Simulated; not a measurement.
# F6ZrV, LDA with spin-orbit coupling: a self-consistent calculation at fixed positions

Program: an electronic-structure code (development build), plane waves with its own PAW datasets. The cell is strained, with displaced atoms. It was generated, and needn't be a real material.

## Input

Lengths are in Å, energies in eV and positions fractional. Keys for the starting density, mixing and convergence are left out.

```yaml
crystal:
  lattice:
    - [-0.001112, 4.068946, 4.094075]
    - [4.106935, -0.004579, 4.097542]
    - [4.090045, 4.055524, 0.012311]
  atoms:
    - { symbol: F, position: [0.247631, 0.751819, 0.249352] }
    - { symbol: F, position: [0.251085, 0.762036, 0.748675] }
    - { symbol: F, position: [0.75533, 0.242773, 0.756384] }
    - { symbol: F, position: [0.754214, 0.244762, 0.256256] }
    - { symbol: F, position: [0.237216, 0.248875, 0.756399] }
    - { symbol: F, position: [0.748802, 0.755926, 0.245661] }
    - { symbol: Zr, position: [0.00089, 0.997646, 0.999992] }
    - { symbol: V, position: [0.501036, 0.494392, 0.502329], spin: 2, spin_axis: [0.7101, 0.7041, 0.00214] }
kpoints:
  mp_grid: { grid: [4, 4, 4], shift: [0.0, 0.0, 0.5] }
magnetization:
  noncollinear: true
  spin_orbit: true
scf:
  occupations: { method: gaussian, width: 0.0165 }
hamiltonian:
  pseudopotentials: { kind: paw_fr }
  xc: lda
basis:
  ecutwfc: 420
```

## Result

- Free energy: -11710.1392 eV per cell, -1463.7674 eV per atom (its zero depends on the PAW datasets)
- Energy extrapolated to zero smearing: -11710.1392 eV per cell
- Valence electrons: 67
- k-points at the start of the run: 64
- Spin: spinor wavefunctions
- Total spin moment of the cell: about (2.1, 2.1, 0.0) μB

Electrons near each atom are the smooth valence density's integral over a sphere (radii in Å: F 0.96, Zr 1.40, V 1.40). The spheres may overlap, only waves up to 11 Å⁻¹ are summed, and the values aren't ionic charges. The spin moments are the program's own, under a smooth weight round each atom that overlaps its neighbours', so an atom can show some of a neighbour's spin and they needn't add up to the total.

| Atom | Electrons | Spin moment (x, y, z), μB |
|---|---|---|
| F 1 | 6.72 | 0.08, 0.08, 0.00 |
| F 2 | 6.72 | 0.07, 0.07, 0.00 |
| F 3 | 6.73 | 0.08, 0.08, 0.00 |
| F 4 | 6.71 | 0.09, 0.09, 0.00 |
| F 5 | 6.73 | 0.08, 0.07, 0.00 |
| F 6 | 6.72 | 0.07, 0.07, 0.00 |
| Zr 7 | 10.53 | 0.06, 0.06, 0.00 |
| V 8 | 12.23 | 1.66, 1.64, 0.01 |

Long-wave Fourier components of the smooth valence density, as its integral over the cell times exp(-iG·r), in electrons:

| h k l | d, Å | Re | Im |
|---|---|---|---|
| 0 1 0 | 4.726 | -0.71 | -0.26 |
| 1 0 0 | 4.721 | -1.16 | 0.04 |
| 1 1 1 | 4.719 | -1.25 | -0.09 |
| 0 0 1 | 4.700 | -1.66 | 0.13 |
| 0 1 1 | 4.099 | 29.8 | 0.50 |
| 1 1 0 | 4.090 | 29.8 | -0.39 |
| 1 0 1 | 4.064 | 29.7 | 0.16 |
| 1 2 1 | 2.901 | 3.05 | 1.34 |
| 1 -1 0 | 2.893 | 2.99 | 0.40 |
| 1 0 -1 | 2.889 | 3.00 | -0.41 |
| 2 1 1 | 2.886 | 2.99 | -1.17 |
| 1 1 2 | 2.880 | 2.98 | 1.27 |
| 0 1 -1 | 2.880 | 2.95 | 0.14 |
| 0 2 1 | 2.474 | -2.99 | -0.21 |

This state isn't known to be the ground state.
